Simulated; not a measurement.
# Zn2Mg2, PBE: a self-consistent calculation at fixed positions

Program: an electronic-structure code (development build), plane waves with its own PAW datasets. The cell is a known structure type with other elements put in, at an estimated volume. It was generated, and needn't be a real material.

## Input

Lengths are in Å, energies in eV and positions fractional. Keys for the starting density, mixing and convergence are left out.

```yaml
crystal:
  lattice:
    - [4.523916, 0.0, 0.0]
    - [0.0, 2.91685, 0.0]
    - [0.0, 0.0, 4.769675]
  atoms:
    - { symbol: Zn, position: [0.25, 0.0, 0.177] }
    - { symbol: Zn, position: [0.75, 0.0, 0.823] }
    - { symbol: Mg, position: [0.25, 0.5, 0.682] }
    - { symbol: Mg, position: [0.75, 0.5, 0.318] }
kpoints:
  mp_grid: { grid: [4, 6, 4], shift: [0.0, 0.5, 0.5] }
magnetization:
  spin_polarized: false
scf:
  occupations: { method: fermi_dirac, width: 0.0861 }
  lower_state_search: "off"
hamiltonian:
  pseudopotentials: { kind: paw }
  xc: pbe
basis:
  ecutwfc: 420
```

## Result

- Free energy: -10485.7974 eV per cell, -2621.4494 eV per atom (its zero depends on the PAW datasets)
- Energy extrapolated to zero smearing: -10485.7882 eV per cell
- Valence electrons: 44
- k-points at the start of the run: 18
- Spin: not polarised

Electrons near each atom are the smooth valence density's integral over a sphere (radii in Å: Zn 1.40, Mg 1.40). The spheres may overlap, only waves up to 11 Å⁻¹ are summed, and the values aren't ionic charges.

| Atom | Electrons |
|---|---|
| Zn 1 | 11.39 |
| Zn 2 | 11.39 |
| Mg 3 | 9.14 |
| Mg 4 | 9.14 |

Long-wave Fourier components of the smooth valence density, as its integral over the cell times exp(-iG·r), in electrons:

| h k l | d, Å | Re | Im |
|---|---|---|---|
| 0 0 1 | 4.770 | 2.07 | 0.00 |
| 1 0 1 | 3.282 | -2.47 | 0.00 |
| 1 0 -1 | 3.282 | 2.47 | 0.00 |
| 0 1 0 | 2.917 | 2.61 | 0.00 |
| 0 1 1 | 2.488 | 12.0 | 0.00 |
| 0 1 -1 | 2.488 | 12.0 | 0.00 |
| 0 0 2 | 2.385 | -17.1 | 0.00 |
| 2 0 0 | 2.262 | -26.2 | 0.00 |
| 1 1 1 | 2.180 | -23.1 | 0.00 |
| 1 1 -1 | 2.180 | 23.1 | 0.00 |
| 1 -1 1 | 2.180 | -23.1 | 0.00 |
| 1 -1 -1 | 2.180 | 23.1 | 0.00 |
| 1 0 2 | 2.110 | -19.4 | 0.00 |
| 1 0 -2 | 2.110 | 19.4 | 0.00 |

This state isn't known to be the ground state.
